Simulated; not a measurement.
# Rh3BTb, PBE: a self-consistent calculation at fixed positions

Program: an electronic-structure code (development build), plane waves with its own PAW datasets. The cell matches entry 1511315 of the Crystallography Open Database, at 0.985 times its volume per atom.

## Input

Lengths are in Å, energies in eV and positions fractional. Keys for the starting density, mixing and convergence are left out.

```yaml
crystal:
  lattice:
    - [4.15459818, 0.0, 0.0]
    - [0.0, 4.15459818, 0.0]
    - [0.0, 0.0, 4.15459818]
  atoms:
    - { symbol: Rh, position: [0.0, 0.5, 0.5], spin: 1.0 }
    - { symbol: Rh, position: [0.5, 0.0, 0.5], spin: -1.0 }
    - { symbol: Rh, position: [0.5, 0.5, 0.0], spin: 1.0 }
    - { symbol: B, position: [0.5, 0.5, 0.5] }
    - { symbol: Tb, position: [0.0, 0.0, 0.0], spin: -6.0 }
kpoints:
  mp_grid: { grid: [4, 4, 4], shift: [0.0, 0.0, 0.0] }
magnetization:
  spin_polarized: true
scf:
  occupations: { method: fermi_dirac }
hamiltonian:
  pseudopotentials: { kind: paw }
  xc: pbe
basis:
  ecutwfc: 420
```

## Result

- Free energy: -29312.1291 eV per cell, -5862.4258 eV per atom (its zero depends on the PAW datasets)
- Energy extrapolated to zero smearing: -29312.0099 eV per cell
- Valence electrons: 73
- k-points at the start of the run: 18
- Spin: collinear
- Total spin moment of the cell: about -6.3 μB

Electrons near each atom are the smooth valence density's integral over a sphere (radii in Å: Rh 1.40, B 1.15, Tb 1.40). The spheres may overlap, only waves up to 11 Å⁻¹ are summed, and the values aren't ionic charges. The spin moments are the program's own, from other spheres that don't overlap.

| Atom | Electrons | Spin moment, μB |
|---|---|---|
| Rh 1 | 16.54 | -0.06 |
| Rh 2 | 16.54 | -0.06 |
| Rh 3 | 16.54 | -0.06 |
| B 4 | 3.51 | 0.00 |
| Tb 5 | 16.88 | -6.00 |

Long-wave Fourier components of the smooth valence density, as its integral over the cell times exp(-iG·r), in electrons:

| h k l | d, Å | Re | Im |
|---|---|---|---|
| 0 0 1 | 4.155 | -1.02 | 0.00 |
| 0 1 0 | 4.155 | -1.02 | 0.00 |
| 1 0 0 | 4.155 | -1.02 | 0.00 |
| 0 1 1 | 2.938 | 2.06 | 0.00 |
| 0 1 -1 | 2.938 | 2.06 | 0.00 |
| 1 0 1 | 2.938 | 2.06 | 0.00 |
| 1 0 -1 | 2.938 | 2.06 | 0.00 |
| 1 1 0 | 2.938 | 2.06 | 0.00 |
| 1 -1 0 | 2.938 | 2.06 | 0.00 |
| 1 1 1 | 2.399 | 34.1 | 0.00 |
| 1 1 -1 | 2.399 | 34.1 | 0.00 |
| 1 -1 1 | 2.399 | 34.1 | 0.00 |
| 1 -1 -1 | 2.399 | 34.1 | 0.00 |
| 0 0 2 | 2.077 | 29.6 | 0.00 |

This state isn't known to be the ground state. An open f shell has many self-consistent states, and a run often ends in a higher one.
